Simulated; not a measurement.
# Tb2Cl4, a composed functional: a self-consistent calculation at fixed positions

Program: an electronic-structure code (development build), plane waves with its own PAW datasets. The cell is a known structure type with other elements put in, then strained and with its atoms displaced. It was generated, and needn't be a real material.

## Input

Lengths are in Å, energies in eV and positions fractional. Keys for the starting density, mixing and convergence are left out.

```yaml
crystal:
  lattice:
    - [6.644762, -0.06492, -0.011112]
    - [-0.06492, 6.604871, -0.002117]
    - [-0.007519, -0.001433, 4.46662]
  atoms:
    - { symbol: Tb, position: [0.953583, 0.022717, 0.992236] }
    - { symbol: Tb, position: [0.533839, 0.52615, 0.520427] }
    - { symbol: Cl, position: [0.292783, 0.272843, 0.015627] }
    - { symbol: Cl, position: [0.18465, 0.807305, 0.529427] }
    - { symbol: Cl, position: [0.674493, 0.719326, 0.996773] }
    - { symbol: Cl, position: [0.810803, 0.209311, 0.455525] }
kpoints:
  mp_grid: { grid: [3, 3, 4], shift: [0.0, 0.5, 0.5] }
magnetization:
  spin_polarized: false
scf:
  occupations: { method: cold, width: 0.1915 }
  lower_state_search: "off"
hamiltonian:
  pseudopotentials: { kind: paw }
  xc: { exchange: { b88: 0.84, rpbe: 0.16 }, correlation: vwn5 }
basis:
  ecutwfc: 420
```

## Result

- Free energy: -24504.4834 eV per cell, -4084.0806 eV per atom (its zero depends on the PAW datasets)
- Energy extrapolated to zero smearing: -24504.4041 eV per cell
- Valence electrons: 66
- k-points at the start of the run: 18
- Spin: not polarised

Electrons near each atom are the smooth valence density's integral over a sphere (radii in Å: Tb 1.40, Cl 1.28). The spheres may overlap, only waves up to 11 Å⁻¹ are summed, and the values aren't ionic charges.

| Atom | Electrons |
|---|---|
| Tb 1 | 16.90 |
| Tb 2 | 16.86 |
| Cl 3 | 6.25 |
| Cl 4 | 6.25 |
| Cl 5 | 6.34 |
| Cl 6 | 6.33 |

Long-wave Fourier components of the smooth valence density, as its integral over the cell times exp(-iG·r), in electrons:

| h k l | d, Å | Re | Im |
|---|---|---|---|
| 1 0 0 | 6.644 | 0.01 | 7.70 |
| 0 1 0 | 6.604 | 1.76 | 0.09 |
| 1 -1 0 | 4.730 | 30.9 | 5.83 |
| 1 1 0 | 4.638 | 30.0 | -4.82 |
| 0 0 1 | 4.467 | 0.37 | 1.70 |
| 1 0 -1 | 3.713 | 18.3 | 1.87 |
| 1 0 1 | 3.701 | 20.1 | -0.35 |
| 0 1 -1 | 3.701 | 25.0 | -3.04 |
| 0 1 1 | 3.699 | 19.4 | -5.10 |
| 2 0 0 | 3.322 | 10.5 | 0.33 |
| 0 2 0 | 3.302 | 9.88 | -7.37 |
| 1 -1 -1 | 3.251 | 11.7 | 4.71 |
| 1 -1 1 | 3.244 | 13.5 | 9.16 |
| 1 1 -1 | 3.222 | -14.1 | 3.80 |

A later search on this cell and these settings reached a state 1.9 meV per atom lower, so the state above isn't the ground state.
